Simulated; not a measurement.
# Sn2Hf2S2, BLYP: a self-consistent calculation at fixed positions

Program: an electronic-structure code (development build), plane waves with its own PAW datasets. The cell is a known structure type with other elements put in, then strained and with its atoms displaced. It was generated, and needn't be a real material.

## Input

Lengths are in Å, energies in eV and positions fractional. Keys for the starting density, mixing and convergence are left out.

```yaml
crystal:
  lattice:
    - [3.771909, 0.002606, 0.004247]
    - [0.002606, 3.753365, -0.002227]
    - [0.009341, -0.004899, 8.286184]
  atoms:
    - { symbol: Sn, position: [0.017152, 0.01552, 0.992551] }
    - { symbol: Sn, position: [0.489066, 0.512488, 0.985832] }
    - { symbol: Hf, position: [0.982119, 0.469448, 0.285403] }
    - { symbol: Hf, position: [0.452706, 0.00566, 0.721775] }
    - { symbol: S, position: [0.00061, 0.450886, 0.616047] }
    - { symbol: S, position: [0.483993, 0.975338, 0.384467] }
kpoints:
  mp_grid: { grid: [5, 5, 2], shift: [0.0, 0.5, 0.5] }
magnetization:
  spin_polarized: false
scf:
  occupations: { method: fermi_dirac }
  lower_state_search: "off"
hamiltonian:
  pseudopotentials: { kind: paw }
  xc: blyp
basis:
  ecutwfc: 420
```

## Result

- Free energy: -45387.0178 eV per cell, -7564.5030 eV per atom (its zero depends on the PAW datasets)
- Energy extrapolated to zero smearing: -45387.0051 eV per cell
- Valence electrons: 92
- k-points at the start of the run: 25
- Spin: not polarised

Electrons near each atom are the smooth valence density's integral over a sphere (radii in Å: Sn 1.40, Hf 1.40, S 1.32). The spheres may overlap, only waves up to 11 Å⁻¹ are summed, and the values aren't ionic charges.

| Atom | Electrons |
|---|---|
| Sn 1 | 12.83 |
| Sn 2 | 12.82 |
| Hf 3 | 23.84 |
| Hf 4 | 24.00 |
| S 5 | 5.45 |
| S 6 | 5.42 |

Long-wave Fourier components of the smooth valence density, as its integral over the cell times exp(-iG·r), in electrons:

| h k l | d, Å | Re | Im |
|---|---|---|---|
| 0 0 1 | 8.286 | 7.94 | 1.99 |
| 0 0 2 | 4.143 | -16.6 | 4.47 |
| 1 0 0 | 3.772 | 0.69 | -5.69 |
| 0 1 0 | 3.753 | 0.51 | -5.22 |
| 1 0 1 | 3.436 | 6.45 | -32.9 |
| 1 0 -1 | 3.430 | -8.38 | 31.2 |
| 0 1 -1 | 3.421 | 2.53 | -30.8 |
| 0 1 1 | 3.417 | -1.17 | 33.0 |
| 1 0 2 | 2.792 | -2.00 | 8.66 |
| 1 0 -2 | 2.786 | 2.13 | -5.62 |
| 0 1 -2 | 2.783 | -0.77 | 11.9 |
| 0 1 2 | 2.780 | -0.78 | -5.50 |
| 0 0 3 | 2.762 | 35.6 | 1.79 |
| 1 1 0 | 2.662 | -20.1 | -11.7 |

This state isn't known to be the ground state.
